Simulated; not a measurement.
# Li4Ag2AlMn, LDA +U with spin-orbit coupling: a self-consistent calculation at fixed positions

Program: an electronic-structure code (development build), plane waves with its own PAW datasets. The cell is a crystal's, with a point defect. It was generated, and needn't be a real material.

## Input

Lengths are in Å, energies in eV and positions fractional. Keys for the starting density, mixing and convergence are left out.

```yaml
crystal:
  lattice:
    - [-3.233628, 0.038908, 3.230885]
    - [3.224837, -0.046427, 3.222094]
    - [-0.085335, 6.422481, -0.007519]
  atoms:
    - { symbol: Li, position: [0.002057, 0.010486, 0.500702] }
    - { symbol: Li, position: [0.497737, 0.502489, 0.008714] }
    - { symbol: Ag, position: [0.996754, 0.495535, 0.751104] }
    - { symbol: Ag, position: [0.498726, 0.998027, 0.252802] }
    - { symbol: Al, position: [0.000146, 0.007948, 0.993956] }
    - { symbol: Mn, position: [0.484547, 0.497083, 0.502606], spin: 4.5, spin_axis: [0.52253, 0.16741, -0.83602] }
    - { symbol: Li, position: [0.995338, 0.500837, 0.243399] }
    - { symbol: Li, position: [0.497272, 0.006929, 0.750386] }
kpoints:
  mp_grid: { grid: [4, 4, 3], shift: [0.5, 0.5, 0.5] }
magnetization:
  noncollinear: true
  spin_orbit: true
scf:
  occupations: { method: fermi_dirac, width: 0.016 }
hamiltonian:
  pseudopotentials: { kind: paw_fr }
  xc: lda
  hubbard:
    projectors: all-electron-ortho-atomic
    sites: [{ species: Mn, l: d, u_eff: 6.42 }]
basis:
  ecutwfc: 420
```

## Result

- Free energy: -20080.2242 eV per cell, -2510.0280 eV per atom (its zero depends on the PAW datasets)
- Energy extrapolated to zero smearing: -20080.2217 eV per cell
- Valence electrons: 68
- k-points at the start of the run: 48
- Spin: spinor wavefunctions
- Total spin moment of the cell: about (-0.6, 5.2, -0.1) μB

Electrons near each atom are the smooth valence density's integral over a sphere (radii in Å: Li 1.40, Ag 1.40, Al 1.40, Mn 1.40). The spheres may overlap, only waves up to 11 Å⁻¹ are summed, and the values aren't ionic charges. The spin moments are the program's own, under a smooth weight round each atom that overlaps its neighbours', so an atom can show some of a neighbour's spin and they needn't add up to the total.

| Atom | Electrons | Spin moment (x, y, z), μB |
|---|---|---|
| Li 1 | 2.74 | 0.00, 0.01, 0.00 |
| Li 2 | 2.73 | 0.00, 0.02, 0.00 |
| Ag 3 | 18.14 | -0.01, 0.05, 0.00 |
| Ag 4 | 18.12 | -0.01, 0.05, 0.00 |
| Al 5 | 1.93 | 0.00, 0.01, 0.00 |
| Mn 6 | 13.85 | -0.47, 4.31, -0.06 |
| Li 7 | 2.70 | 0.00, 0.04, 0.00 |
| Li 8 | 2.72 | -0.01, 0.04, 0.00 |

Eigenvalues of the Hubbard occupation matrices (spin and orbital together):

- Mn 6 3d: 0.02 0.02 0.03 0.03 0.03 0.99 1.00 1.00 1.00 1.00

Long-wave Fourier components of the smooth valence density, as its integral over the cell times exp(-iG·r), in electrons:

| h k l | d, Å | Re | Im |
|---|---|---|---|
| 0 0 1 | 6.421 | -11.5 | 0.18 |
| 1 0 0 | 4.571 | -10.9 | -1.05 |
| 0 1 0 | 4.558 | -10.9 | -0.76 |
| 1 0 1 | 3.754 | 8.39 | 25.9 |
| 0 1 -1 | 3.753 | 7.16 | 25.1 |
| 1 0 -1 | 3.694 | 8.89 | -23.4 |
| 0 1 1 | 3.681 | 8.45 | -24.2 |
| 1 -1 0 | 3.228 | -15.2 | 1.02 |
| 1 1 0 | 3.227 | -15.2 | 0.13 |
| 0 0 2 | 3.210 | -15.1 | -0.03 |
| 1 -1 1 | 2.916 | -9.55 | -0.72 |
| 1 1 -1 | 2.886 | -9.70 | -1.14 |
| 1 1 1 | 2.880 | -9.23 | -0.94 |
| 1 -1 -1 | 2.854 | -9.46 | -0.89 |

This state isn't known to be the ground state.
